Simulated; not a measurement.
# Nd2Cl2O4H4, PBE: a self-consistent calculation at fixed positions

Program: an electronic-structure code (development build), plane waves with its own PAW datasets. The cell is a slab in vacuum. It was generated, and needn't be a real material.

## Input

Lengths are in Å, energies in eV and positions fractional. Keys for the starting density, mixing and convergence are left out.

```yaml
crystal:
  lattice:
    - [6.757987, 0.0, 0.0]
    - [-2.431779, 6.809102, 0.0]
    - [0.0, 0.0, 16.049579]
  atoms:
    - { symbol: Nd, position: [0.02834, 0.059514, 0.154607] }
    - { symbol: Nd, position: [0.768974, 0.473468, 0.13356] }
    - { symbol: Cl, position: [0.406861, 0.175242, 0.04711] }
    - { symbol: Cl, position: [0.535151, 0.677898, 0.044429] }
    - { symbol: O, position: [0.901392, 0.074245, 0.021725] }
    - { symbol: O, position: [0.036056, 0.777406, 0.073537] }
    - { symbol: H, position: [0.764738, 0.095828, 0.021297] }
    - { symbol: H, position: [0.159516, 0.772411, 0.074384] }
    - { symbol: O, position: [0.099473, 0.401798, 0.111556] }
    - { symbol: O, position: [0.720033, 0.141606, 0.176239] }
    - { symbol: H, position: [0.225788, 0.490209, 0.140967] }
    - { symbol: H, position: [0.575859, 0.040114, 0.153371] }
kpoints:
  mp_grid: { grid: [3, 3, 1], shift: [0.5, 0.0, 0.0] }
magnetization:
  spin_polarized: false
scf:
  occupations: { method: fermi_dirac }
  lower_state_search: "off"
hamiltonian:
  pseudopotentials: { kind: paw }
  xc: pbe
basis:
  ecutwfc: 420
```

## Result

- Free energy: -19157.3235 eV per cell, -1596.4436 eV per atom (its zero depends on the PAW datasets)
- Energy extrapolated to zero smearing: -19156.6528 eV per cell
- Valence electrons: 70
- k-points at the start of the run: 5
- Spin: not polarised

Electrons near each atom are the smooth valence density's integral over a sphere (radii in Å: Nd 1.40, Cl 1.28, O 0.95, H 0.66). The spheres may overlap, only waves up to 11 Å⁻¹ are summed, and the values aren't ionic charges.

| Atom | Electrons |
|---|---|
| Nd 1 | 11.50 |
| Nd 2 | 11.40 |
| Cl 3 | 6.16 |
| Cl 4 | 6.13 |
| O 5 | 5.69 |
| O 6 | 5.89 |
| H 7 | 1.01 |
| H 8 | 1.43 |
| O 9 | 5.74 |
| O 10 | 5.73 |
| H 11 | 0.99 |
| H 12 | 0.82 |

Long-wave Fourier components of the smooth valence density, as the integral over the cell of the density times exp(-iG·r), in electrons:

| h k l | d, Å | Re | Im |
|---|---|---|---|
| 0 0 1 | 16.050 | 51.6 | -39.4 |
| 0 0 2 | 8.025 | 13.1 | -49.8 |
| 0 1 0 | 6.809 | 5.46 | -10.8 |
| 1 0 0 | 6.364 | 15.2 | 11.2 |
| 0 1 1 | 6.268 | -5.46 | -7.38 |
| 0 1 -1 | 6.268 | 12.1 | -3.31 |
| 1 0 1 | 5.916 | 17.6 | -5.41 |
| 1 0 -1 | 5.916 | 1.32 | 17.8 |
| 1 -1 0 | 5.704 | 5.55 | -0.64 |
| 1 -1 1 | 5.375 | 4.03 | -1.54 |
| 1 -1 -1 | 5.375 | 6.93 | 0.25 |
| 0 0 3 | 5.350 | -14.1 | -30.6 |
| 0 1 2 | 5.192 | -7.36 | 5.35 |
| 0 1 -2 | 5.192 | 8.63 | 4.44 |

This state isn't known to be the ground state. Spin polarisation was switched off, and a magnetic state may lie much lower.
